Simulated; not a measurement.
# PtC, PBEsol with spin-orbit coupling: a self-consistent calculation at fixed positions

Program: an electronic-structure code (development build), plane waves with its own PAW datasets. The cell is a known structure type with other elements put in, then strained and with its atoms displaced. It was generated, and needn't be a real material.

## Input

Lengths are in Å, energies in eV and positions fractional. Keys for the starting density, mixing and convergence are left out.

```yaml
crystal:
  lattice:
    - [0.006688, 2.073945, 2.063063]
    - [2.057835, 0.007302, 2.062449]
    - [2.050564, 2.06606, 0.014573]
  atoms:
    - { symbol: Pt, position: [0.960838, 0.08606, 0.984365] }
    - { symbol: C, position: [0.465454, 0.590129, 0.369324] }
kpoints:
  mp_grid: { grid: [7, 7, 7], shift: [0.0, 0.0, 0.5] }
magnetization:
  noncollinear: true
  spin_orbit: true
scf:
  occupations: { method: fermi_dirac, width: 0.0887 }
hamiltonian:
  pseudopotentials: { kind: paw_fr }
  xc: pbesol
basis:
  ecutwfc: 420
```

## Result

- Free energy: -12660.3148 eV per cell, -6330.1574 eV per atom (its zero depends on the PAW datasets)
- Energy extrapolated to zero smearing: -12660.3088 eV per cell
- Valence electrons: 22
- k-points at the start of the run: 172
- Spin: spinor wavefunctions, with every site's spin moment under 0.01 μB

Electrons near each atom are the smooth valence density's integral over a sphere (radii in Å: Pt 1.40, C 1.06). The spheres may overlap, only waves up to 11 Å⁻¹ are summed, and the values aren't ionic charges.

| Atom | Electrons |
|---|---|
| Pt 1 | 18.27 |
| C 2 | 4.60 |

Long-wave Fourier components of the smooth valence density, as its integral over the cell times exp(-iG·r), in electrons:

| h k l | d, Å | Re | Im |
|---|---|---|---|
| 1 1 1 | 2.387 | 6.63 | -2.51 |
| 1 0 0 | 2.376 | 6.40 | 1.66 |
| 0 1 0 | 2.376 | 5.69 | -3.36 |
| 0 0 1 | 2.364 | 7.05 | -0.54 |
| 1 0 1 | 2.066 | 7.05 | 3.42 |
| 1 1 0 | 2.055 | 7.61 | -2.38 |
| 0 1 1 | 2.051 | 7.29 | -2.54 |
| 2 1 1 | 1.463 | 3.42 | 0.44 |
| 1 2 1 | 1.457 | 2.69 | -2.08 |
| 1 -1 0 | 1.456 | 2.49 | 2.49 |
| 1 1 2 | 1.455 | 3.08 | 0.11 |
| 0 1 -1 | 1.452 | 2.49 | -2.22 |
| 1 0 -1 | 1.447 | 3.28 | 0.19 |
| 2 1 2 | 1.248 | 1.72 | 0.13 |

This state isn't known to be the ground state.
